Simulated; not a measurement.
# Ga2B2O6, Hartree-Fock: a self-consistent calculation at fixed positions

Program: an electronic-structure code (development build), plane waves with its own PAW datasets. The cell is strained, with displaced atoms. It was generated, and needn't be a real material.

## Input

Lengths are in Å, energies in eV and positions fractional. Keys for the starting density, mixing and convergence are left out.

```yaml
crystal:
  lattice:
    - [2.270313, 3.892734, 0.032709]
    - [-2.286208, 3.901911, -0.075662]
    - [0.117513, -2.623894, 4.861889]
  atoms:
    - { symbol: Ga, position: [0.009569, 0.978238, 0.99976] }
    - { symbol: Ga, position: [0.505492, 0.488134, 0.506929] }
    - { symbol: B, position: [0.25057, 0.270736, 0.739899] }
    - { symbol: B, position: [0.743413, 0.769536, 0.26625] }
    - { symbol: O, position: [0.560772, 0.946093, 0.74341] }
    - { symbol: O, position: [0.250948, 0.553787, 0.750164] }
    - { symbol: O, position: [0.947453, 0.26092, 0.745997] }
    - { symbol: O, position: [0.435605, 0.068924, 0.257401] }
    - { symbol: O, position: [0.769537, 0.449705, 0.249293] }
    - { symbol: O, position: [0.039104, 0.770806, 0.245961] }
kpoints:
  mp_grid: { grid: [3, 3, 3], shift: [0, 0, 0] }
magnetization:
  spin_polarized: false
scf:
  occupations: { method: fermi_dirac }
hamiltonian:
  pseudopotentials: { kind: paw }
  xc: hf
basis:
  ecutwfc: 420
```

## Result

The hybrid ran on the mesh above. Its free energy and density were then corrected to a 5×5×4 mesh, by adding the change that a PBE run showed between the two meshes.

- Free energy: -11159.1017 eV per cell, -1115.9102 eV per atom (its zero depends on the PAW datasets)
- Valence electrons: 68
- k-points at the start of the run: 14
- Spin: not polarised

Electrons near each atom are the smooth valence density's integral over a sphere (radii in Å: Ga 1.40, B 1.15, O 0.95). The spheres may overlap, only waves up to 11 Å⁻¹ are summed, and the values aren't ionic charges.

| Atom | Electrons |
|---|---|
| Ga 1 | 12.72 |
| Ga 2 | 12.63 |
| B 3 | 5.50 |
| B 4 | 5.33 |
| O 5 | 6.01 |
| O 6 | 6.21 |
| O 7 | 6.04 |
| O 8 | 6.08 |
| O 9 | 6.08 |
| O 10 | 6.06 |

Long-wave Fourier components of the smooth valence density, as its integral over the cell times exp(-iG·r), in electrons:

| h k l | d, Å | Re | Im |
|---|---|---|---|
| 0 0 1 | 4.843 | -0.74 | 0.46 |
| 1 0 0 | 3.823 | 0.92 | 0.08 |
| 1 1 -1 | 3.774 | 0.95 | -0.03 |
| 0 1 0 | 3.757 | 0.01 | 0.21 |
| 0 1 -1 | 3.530 | 12.9 | 3.76 |
| 1 1 0 | 3.419 | 12.1 | 1.32 |
| 1 0 -1 | 3.404 | 13.5 | 0.19 |
| 1 0 1 | 2.714 | 21.9 | -1.88 |
| 1 1 -2 | 2.671 | 22.0 | 1.75 |
| 0 1 1 | 2.611 | 20.3 | 0.74 |
| 0 0 2 | 2.422 | -9.07 | -1.02 |
| 0 1 -2 | 2.391 | 0.00 | -0.03 |
| 1 1 1 | 2.318 | 0.18 | 0.97 |
| 1 0 -2 | 2.297 | -0.80 | -0.62 |

This state isn't known to be the ground state.
